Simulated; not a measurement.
# Ba2H2I2C4Cu2Rb2, PBE: a self-consistent calculation at fixed positions

Program: an electronic-structure code (development build), plane waves with its own PAW datasets. The cell is a stack of two films. It was generated, and needn't be a real material.

## Input

Lengths are in Å, energies in eV and positions fractional. Keys for the starting density, mixing and convergence are left out.

```yaml
crystal:
  lattice:
    - [4.927738, -0.047601, -0.053568]
    - [0.04537, -4.800753, -0.081137]
    - [-0.188946, 0.300264, 17.447098]
  atoms:
    - { symbol: Ba, position: [0.924879, 0.942876, 0.140103] }
    - { symbol: Ba, position: [0.408957, 0.432179, 0.424457] }
    - { symbol: H, position: [0.404109, 0.909194, 0.048818] }
    - { symbol: H, position: [0.906891, 0.404549, 0.04311] }
    - { symbol: I, position: [0.915856, 0.925176, 0.360007] }
    - { symbol: I, position: [0.386871, 0.417323, 0.191795] }
    - { symbol: C, position: [0.470407, 0.124108, 0.539377] }
    - { symbol: C, position: [0.420124, 0.143632, 0.795895] }
    - { symbol: C, position: [0.691934, 0.152771, 0.537052] }
    - { symbol: C, position: [0.684855, 0.146623, 0.787923] }
    - { symbol: Cu, position: [0.071899, 0.161925, 0.537707] }
    - { symbol: Cu, position: [0.049443, 0.137895, 0.786051] }
    - { symbol: Rb, position: [0.554722, 0.669578, 0.65291] }
    - { symbol: Rb, position: [0.578153, 0.621057, 0.917675] }
kpoints:
  mp_grid: { grid: [4, 4, 1], shift: [0.5, 0.5, 0.5] }
magnetization:
  spin_polarized: false
scf:
  occupations: { method: fermi_dirac }
  lower_state_search: "off"
hamiltonian:
  pseudopotentials: { kind: paw }
  xc: pbe
basis:
  ecutwfc: 420
```

## Result

- Free energy: -47746.2992 eV per cell, -3410.4499 eV per atom (its zero depends on the PAW datasets)
- Energy extrapolated to zero smearing: -47746.2414 eV per cell
- Valence electrons: 128
- k-points at the start of the run: 8
- Spin: not polarised

Electrons near each atom are the smooth valence density's integral over a sphere (radii in Å: Ba 1.40, H 0.66, I 1.40, C 1.06, Cu 1.40, Rb 1.40). The spheres may overlap, only waves up to 11 Å⁻¹ are summed, and the values aren't ionic charges.

| Atom | Electrons |
|---|---|
| Ba 1 | 7.31 |
| Ba 2 | 7.38 |
| H 3 | 0.57 |
| H 4 | 0.57 |
| I 5 | 15.13 |
| I 6 | 15.13 |
| C 7 | 4.73 |
| C 8 | 4.16 |
| C 9 | 4.74 |
| C 10 | 4.20 |
| Cu 11 | 18.82 |
| Cu 12 | 19.06 |
| Rb 13 | 7.44 |
| Rb 14 | 7.45 |

Long-wave Fourier components of the smooth valence density, as its integral over the cell times exp(-iG·r), in electrons:

| h k l | d, Å | Re | Im |
|---|---|---|---|
| 0 0 1 | 17.437 | -22.1 | 2.88 |
| 0 0 2 | 8.718 | -8.35 | 1.66 |
| 0 0 3 | 5.812 | -33.8 | -6.16 |
| 1 0 0 | 4.926 | 12.7 | -6.11 |
| 0 1 0 | 4.798 | 21.0 | -28.9 |
| 1 0 -1 | 4.767 | -11.7 | -2.85 |
| 1 0 1 | 4.715 | -13.5 | 7.59 |
| 0 1 -1 | 4.667 | -29.3 | -0.33 |
| 0 1 1 | 4.587 | -0.40 | 25.1 |
| 0 0 4 | 4.359 | 2.50 | -14.4 |
| 1 0 -2 | 4.328 | 7.92 | -7.18 |
| 0 1 -2 | 4.265 | 5.07 | -8.32 |
| 1 0 2 | 4.250 | -8.52 | 12.2 |
| 0 1 2 | 4.145 | -6.04 | 10.4 |

This state isn't known to be the ground state.
